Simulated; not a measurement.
# S4GdK2, a composed functional: a self-consistent calculation at fixed positions

Program: an electronic-structure code (development build), plane waves with its own PAW datasets. The cell is a crystal's, with a point defect. It was generated, and needn't be a real material.

## Input

Lengths are in Å, energies in eV and positions fractional. Keys for the starting density, mixing and convergence are left out.

```yaml
crystal:
  lattice:
    - [5.932093, 3.556751, -0.065748]
    - [-1.927391, 3.470195, 0.007254]
    - [1.911916, 1.162816, 7.16829]
  atoms:
    - { symbol: S, position: [0.251103, 0.445079, 0.732727] }
    - { symbol: S, position: [0.824978, 0.004711, 0.661173] }
    - { symbol: S, position: [0.243443, 0.933573, 0.283502] }
    - { symbol: S, position: [0.752711, 0.569204, 0.294365] }
    - { symbol: Gd, position: [0.506552, 0.021177, 0.478117] }
    - { symbol: K, position: [0.970878, 0.017613, 0.039865] }
    - { symbol: K, position: [0.433119, 0.495953, 0.985868] }
kpoints:
  mp_grid: { grid: [3, 5, 3], shift: [0.0, 0.5, 0.0] }
magnetization:
  spin_polarized: false
scf:
  occupations: { method: fermi_dirac }
  lower_state_search: "off"
hamiltonian:
  pseudopotentials: { kind: paw }
  xc: { exchange: { b88: 0.37, pbe: 0.63 }, correlation: vwn5 }
total_charge: -1
basis:
  ecutwfc: 420
```

## Result

- Free energy: -16213.1458 eV per cell, -2316.1637 eV per atom (its zero depends on the PAW datasets)
- Energy extrapolated to zero smearing: -16212.8764 eV per cell
- Valence electrons: 61
- k-points at the start of the run: 23
- Spin: not polarised

Electrons near each atom are the smooth valence density's integral over a sphere (radii in Å: S 1.32, Gd 1.40, K 1.40). The spheres may overlap, only waves up to 11 Å⁻¹ are summed, and the values aren't ionic charges.

| Atom | Electrons |
|---|---|
| S 1 | 5.36 |
| S 2 | 5.09 |
| S 3 | 5.29 |
| S 4 | 5.42 |
| Gd 5 | 15.88 |
| K 6 | 7.95 |
| K 7 | 7.99 |

Long-wave Fourier components of the smooth valence density, as its integral over the cell times exp(-iG·r), in electrons:

| h k l | d, Å | Re | Im |
|---|---|---|---|
| 0 0 1 | 7.189 | -6.42 | -3.96 |
| 1 0 0 | 6.619 | -12.4 | -1.74 |
| 1 0 1 | 5.769 | 15.7 | -3.17 |
| 1 0 -1 | 4.291 | 10.8 | -4.91 |
| 0 1 0 | 3.967 | 12.7 | -0.76 |
| 1 0 2 | 3.628 | -10.2 | -6.92 |
| 0 0 2 | 3.595 | 11.1 | 0.94 |
| 0 1 1 | 3.480 | -9.26 | -3.63 |
| 0 1 -1 | 3.467 | -16.5 | 4.23 |
| 1 1 0 | 3.450 | -0.34 | 4.92 |
| 2 0 1 | 3.402 | -2.07 | 4.69 |
| 1 -1 0 | 3.358 | 1.69 | 2.68 |
| 1 1 1 | 3.316 | 10.1 | 1.22 |
| 2 0 0 | 3.309 | 8.77 | 7.54 |

This state isn't known to be the ground state.
